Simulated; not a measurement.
# Na2FeMoO6, revPBE: a self-consistent calculation at fixed positions

Program: an electronic-structure code (development build), plane waves with its own PAW datasets. The cell is a known structure type with other elements put in, at an estimated volume. It was generated, and needn't be a real material.

## Input

Lengths are in Å, energies in eV and positions fractional. Keys for the starting density, mixing and convergence are left out.

```yaml
crystal:
  lattice:
    - [0.0, 3.695069, 3.695069]
    - [3.695069, 0.0, 3.695069]
    - [3.695069, 3.695069, 0.0]
  atoms:
    - { symbol: Na, position: [0.25, 0.25, 0.25] }
    - { symbol: Na, position: [0.75, 0.75, 0.75] }
    - { symbol: Fe, position: [0.5, 0.5, 0.5] }
    - { symbol: Mo, position: [0.0, 0.0, 0.0] }
    - { symbol: O, position: [0.7568, 0.2432, 0.2432] }
    - { symbol: O, position: [0.2432, 0.7568, 0.2432] }
    - { symbol: O, position: [0.2432, 0.7568, 0.7568] }
    - { symbol: O, position: [0.7568, 0.2432, 0.7568] }
    - { symbol: O, position: [0.2432, 0.2432, 0.7568] }
    - { symbol: O, position: [0.7568, 0.7568, 0.2432] }
kpoints:
  mp_grid: { grid: [4, 4, 4], shift: [0.0, 0.0, 0.0] }
magnetization:
  spin_polarized: false
scf:
  occupations: { method: gaussian, width: 0.1682 }
  lower_state_search: "off"
hamiltonian:
  pseudopotentials: { kind: paw }
  xc: revpbe
basis:
  ecutwfc: 420
```

## Result

- Free energy: -15833.6677 eV per cell, -1583.3668 eV per atom (its zero depends on the PAW datasets)
- Energy extrapolated to zero smearing: -15833.6202 eV per cell
- Valence electrons: 84
- k-points at the start of the run: 8
- Spin: not polarised

Electrons near each atom are the smooth valence density's integral over a sphere (radii in Å: Na 1.40, Fe 1.40, Mo 1.40, O 0.95). The spheres may overlap, only waves up to 11 Å⁻¹ are summed, and the values aren't ionic charges.

| Atom | Electrons |
|---|---|
| Na 1 | 8.32 |
| Na 2 | 8.32 |
| Fe 3 | 16.95 |
| Mo 4 | 15.28 |
| O 5 | 5.82 |
| O 6 | 5.82 |
| O 7 | 5.82 |
| O 8 | 5.82 |
| O 9 | 5.82 |
| O 10 | 5.82 |

Long-wave Fourier components of the smooth valence density, as its integral over the cell times exp(-iG·r), in electrons:

| h k l | d, Å | Re | Im |
|---|---|---|---|
| 0 0 1 | 4.267 | -1.87 | 0.00 |
| 0 1 0 | 4.267 | -1.87 | 0.00 |
| 1 0 0 | 4.267 | -1.87 | 0.00 |
| 1 1 1 | 4.267 | -1.87 | 0.00 |
| 0 1 1 | 3.695 | 17.0 | 0.00 |
| 1 0 1 | 3.695 | 17.0 | 0.00 |
| 1 1 0 | 3.695 | 17.0 | 0.00 |
| 0 1 -1 | 2.613 | 21.2 | 0.00 |
| 1 0 -1 | 2.613 | 21.2 | 0.00 |
| 1 1 2 | 2.613 | 21.2 | 0.00 |
| 1 2 1 | 2.613 | 21.2 | 0.00 |
| 1 -1 0 | 2.613 | 21.2 | 0.00 |
| 2 1 1 | 2.613 | 21.2 | 0.00 |
| 0 1 2 | 2.228 | -4.32 | 0.00 |

This state isn't known to be the ground state.
